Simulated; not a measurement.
# O6V2B2PrNi2Si2, PBE: a self-consistent calculation at fixed positions

Program: an electronic-structure code (development build), plane waves with its own PAW datasets. The cell is a stack of two films. It was generated, and needn't be a real material.

## Input

Lengths are in Å, energies in eV and positions fractional. Keys for the starting density, mixing and convergence are left out.

```yaml
crystal:
  lattice:
    - [5.478424, 0.061407, -0.030804]
    - [1.628028, -3.987677, 0.063629]
    - [-0.043718, -0.14465, 7.808399]
  atoms:
    - { symbol: O, position: [0.661712, 0.286556, 0.316691] }
    - { symbol: O, position: [0.74611, 0.758253, 0.100878] }
    - { symbol: O, position: [0.591826, 0.780823, 0.46602] }
    - { symbol: O, position: [0.126993, 0.353882, 0.356919] }
    - { symbol: O, position: [0.251893, 0.302729, 0.054635] }
    - { symbol: O, position: [0.199479, 0.883626, 0.209941] }
    - { symbol: V, position: [0.900698, 0.825926, 0.333844] }
    - { symbol: V, position: [0.500107, 0.535167, 0.077229] }
    - { symbol: B, position: [0.596167, 0.487669, 0.461346] }
    - { symbol: B, position: [0.201819, 0.171916, 0.202163] }
    - { symbol: Pr, position: [0.837302, 0.479785, 0.74212] }
    - { symbol: Ni, position: [0.262107, 0.773968, 0.63228] }
    - { symbol: Ni, position: [0.410358, 0.201155, 0.853239] }
    - { symbol: Si, position: [0.191301, 0.807144, 0.912726] }
    - { symbol: Si, position: [0.473221, 0.143988, 0.57799] }
kpoints:
  mp_grid: { grid: [4, 5, 3], shift: [0.0, 0.5, 0.0] }
magnetization:
  spin_polarized: false
scf:
  occupations: { method: fermi_dirac }
  lower_state_search: "off"
hamiltonian:
  pseudopotentials: { kind: paw }
  xc: pbe
basis:
  ecutwfc: 420
```

## Result

- Free energy: -29425.7234 eV per cell, -1961.7149 eV per atom (its zero depends on the PAW datasets)
- Energy extrapolated to zero smearing: -29425.3783 eV per cell
- Valence electrons: 125
- k-points at the start of the run: 31
- Spin: not polarised

Electrons near each atom are the smooth valence density's integral over a sphere (radii in Å: O 0.95, V 1.40, B 1.15, Pr 1.40, Ni 1.38, Si 1.40). The spheres may overlap, only waves up to 11 Å⁻¹ are summed, and the values aren't ionic charges.

| Atom | Electrons |
|---|---|
| O 1 | 5.88 |
| O 2 | 5.58 |
| O 3 | 6.12 |
| O 4 | 5.81 |
| O 5 | 6.01 |
| O 6 | 6.04 |
| V 7 | 12.67 |
| V 8 | 12.94 |
| B 9 | 5.11 |
| B 10 | 5.89 |
| Pr 11 | 10.49 |
| Ni 12 | 17.85 |
| Ni 13 | 18.33 |
| Si 14 | 3.87 |
| Si 15 | 4.34 |

Long-wave Fourier components of the smooth valence density, as its integral over the cell times exp(-iG·r), in electrons:

| h k l | d, Å | Re | Im |
|---|---|---|---|
| 0 0 1 | 7.804 | 0.96 | 0.10 |
| 1 0 0 | 5.094 | -16.9 | -15.6 |
| 1 0 -1 | 4.314 | -27.3 | 6.20 |
| 1 0 1 | 4.220 | 1.08 | -16.0 |
| 0 1 0 | 4.004 | -5.98 | 8.75 |
| 1 1 0 | 3.927 | 0.18 | 2.83 |
| 0 0 2 | 3.902 | -9.48 | -0.66 |
| 0 1 1 | 3.616 | -0.20 | -18.7 |
| 1 1 1 | 3.533 | -4.91 | 3.03 |
| 0 1 -1 | 3.510 | -12.0 | -17.4 |
| 1 1 -1 | 3.484 | -14.4 | 7.82 |
| 1 0 -2 | 3.134 | -1.73 | -3.40 |
| 1 0 2 | 3.062 | -25.3 | 1.24 |
| 0 1 2 | 2.847 | 20.8 | 11.4 |

This state isn't known to be the ground state.
